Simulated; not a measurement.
# F6Cr2K2, RPBE: a self-consistent calculation at fixed positions

Program: an electronic-structure code (development build), plane waves with its own PAW datasets. The cell is strained, with displaced atoms. It was generated, and needn't be a real material.

## Input

Lengths are in Å, energies in eV and positions fractional. Keys for the starting density, mixing and convergence are left out.

```yaml
crystal:
  lattice:
    - [-0.318417, 5.565059, 0.058964]
    - [2.713757, 2.851731, 4.313848]
    - [2.825218, 2.772078, -4.330614]
  atoms:
    - { symbol: F, position: [0.958763, 0.23633, 0.241559] }
    - { symbol: F, position: [0.025249, 0.763712, 0.768022] }
    - { symbol: F, position: [0.498545, 0.224613, 0.772551] }
    - { symbol: F, position: [0.504613, 0.766967, 0.232033] }
    - { symbol: F, position: [0.435888, 0.282468, 0.289795] }
    - { symbol: F, position: [0.565406, 0.712955, 0.720371] }
    - { symbol: Cr, position: [0.493756, 0.51067, 0.502496] }
    - { symbol: K, position: [0.010374, 0.241201, 0.739026] }
    - { symbol: K, position: [0.986331, 0.755191, 0.254455] }
    - { symbol: Cr, position: [0.510136, 0.998374, 0.99436] }
kpoints:
  mp_grid: { grid: [4, 4, 4], shift: [0.0, 0.5, 0.0] }
magnetization:
  spin_polarized: false
scf:
  occupations: { method: fermi_dirac }
  lower_state_search: "off"
hamiltonian:
  pseudopotentials: { kind: paw }
  xc: rpbe
basis:
  ecutwfc: 420
```

## Result

- Free energy: -14714.8657 eV per cell, -1471.4866 eV per atom (its zero depends on the PAW datasets)
- Energy extrapolated to zero smearing: -14714.6240 eV per cell
- Valence electrons: 88
- k-points at the start of the run: 32
- Spin: not polarised

Electrons near each atom are the smooth valence density's integral over a sphere (radii in Å: F 0.96, Cr 1.40, K 1.40). The spheres may overlap, only waves up to 11 Å⁻¹ are summed, and the values aren't ionic charges.

| Atom | Electrons |
|---|---|
| F 1 | 6.73 |
| F 2 | 6.74 |
| F 3 | 6.73 |
| F 4 | 6.72 |
| F 5 | 6.75 |
| F 6 | 6.76 |
| Cr 7 | 13.65 |
| K 8 | 7.85 |
| K 9 | 7.85 |
| Cr 10 | 13.54 |

Long-wave Fourier components of the smooth valence density, as its integral over the cell times exp(-iG·r), in electrons:

| h k l | d, Å | Re | Im |
|---|---|---|---|
| 0 0 1 | 4.901 | -0.75 | 0.59 |
| 0 1 0 | 4.789 | 0.67 | 0.90 |
| 1 1 0 | 4.722 | -1.04 | 0.41 |
| 1 0 1 | 4.639 | 0.27 | 0.80 |
| 0 1 -1 | 4.321 | 22.3 | -0.28 |
| 1 0 0 | 4.130 | -21.0 | 1.19 |
| 1 1 1 | 3.942 | -20.6 | 0.67 |
| 1 1 -1 | 3.034 | -17.7 | 1.74 |
| 1 -1 1 | 2.939 | -17.1 | -0.50 |
| 0 1 1 | 2.925 | 18.6 | 0.61 |
| 1 0 2 | 2.916 | -17.0 | -1.70 |
| 1 2 0 | 2.908 | -17.0 | 1.17 |
| 2 1 1 | 2.784 | 19.2 | -0.74 |
| 0 1 -2 | 2.610 | -4.78 | -0.56 |

This state isn't known to be the ground state.
